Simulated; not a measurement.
# I2Sb2Se4Pd2, PBE: a self-consistent calculation at fixed positions

Program: an electronic-structure code (development build), plane waves with its own PAW datasets. The cell is a known structure type with other elements put in, then strained and with its atoms displaced. It was generated, and needn't be a real material.

## Input

Lengths are in Å, energies in eV and positions fractional. Keys for the starting density, mixing and convergence are left out.

```yaml
crystal:
  lattice:
    - [-0.00707, 4.040495, -0.001712]
    - [6.649769, -2.031914, 0.024664]
    - [0.187408, 0.003894, -10.002535]
  atoms:
    - { symbol: I, position: [0.360626, 0.712605, 0.919681] }
    - { symbol: I, position: [0.662252, 0.252801, 0.086226] }
    - { symbol: Sb, position: [0.314565, 0.590991, 0.319541] }
    - { symbol: Sb, position: [0.69597, 0.414498, 0.691248] }
    - { symbol: Se, position: [0.138036, 0.149474, 0.751169] }
    - { symbol: Se, position: [0.93186, 0.855034, 0.250813] }
    - { symbol: Se, position: [0.319579, 0.701718, 0.547285] }
    - { symbol: Se, position: [0.607622, 0.270631, 0.450267] }
    - { symbol: Pd, position: [0.021395, 0.009182, 0.497164] }
    - { symbol: Pd, position: [0.994489, 0.976224, 0.000127] }
kpoints:
  mp_grid: { grid: [5, 3, 2], shift: [0.0, 0.5, 0.0] }
magnetization:
  spin_polarized: false
scf:
  occupations: { method: fermi_dirac }
  lower_state_search: "off"
hamiltonian:
  pseudopotentials: { kind: paw }
  xc: pbe
basis:
  ecutwfc: 420
```

## Result

- Free energy: -63818.3543 eV per cell, -6381.8354 eV per atom (its zero depends on the PAW datasets)
- Energy extrapolated to zero smearing: -63818.2316 eV per cell
- Valence electrons: 164
- k-points at the start of the run: 16
- Spin: not polarised

Electrons near each atom are the smooth valence density's integral over a sphere (radii in Å: I 1.40, Sb 1.40, Se 1.40, Pd 1.40). The spheres may overlap, only waves up to 11 Å⁻¹ are summed, and the values aren't ionic charges.

| Atom | Electrons |
|---|---|
| I 1 | 15.06 |
| I 2 | 15.04 |
| Sb 3 | 13.04 |
| Sb 4 | 13.00 |
| Se 5 | 14.97 |
| Se 6 | 14.94 |
| Se 7 | 15.03 |
| Se 8 | 14.94 |
| Pd 9 | 17.08 |
| Pd 10 | 17.14 |

Long-wave Fourier components of the smooth valence density, as its integral over the cell times exp(-iG·r), in electrons:

| h k l | d, Å | Re | Im |
|---|---|---|---|
| 0 0 1 | 10.003 | -12.4 | -0.69 |
| 0 1 0 | 6.646 | 17.7 | 0.65 |
| 0 1 1 | 5.574 | 22.8 | -0.33 |
| 0 1 -1 | 5.497 | -1.36 | 6.10 |
| 0 0 2 | 5.002 | 22.8 | 1.79 |
| 0 1 2 | 4.026 | 3.81 | 1.14 |
| 0 1 -2 | 3.967 | 33.8 | 3.38 |
| 1 -1 0 | 3.870 | 13.7 | -6.43 |
| 1 0 0 | 3.862 | 9.83 | -7.93 |
| 1 -1 -1 | 3.613 | 2.91 | 1.94 |
| 1 0 1 | 3.609 | 16.9 | 4.57 |
| 1 -1 1 | 3.605 | -0.18 | 5.48 |
| 1 0 -1 | 3.596 | -6.77 | 8.57 |
| 0 0 3 | 3.334 | 3.60 | -2.82 |

This state isn't known to be the ground state.
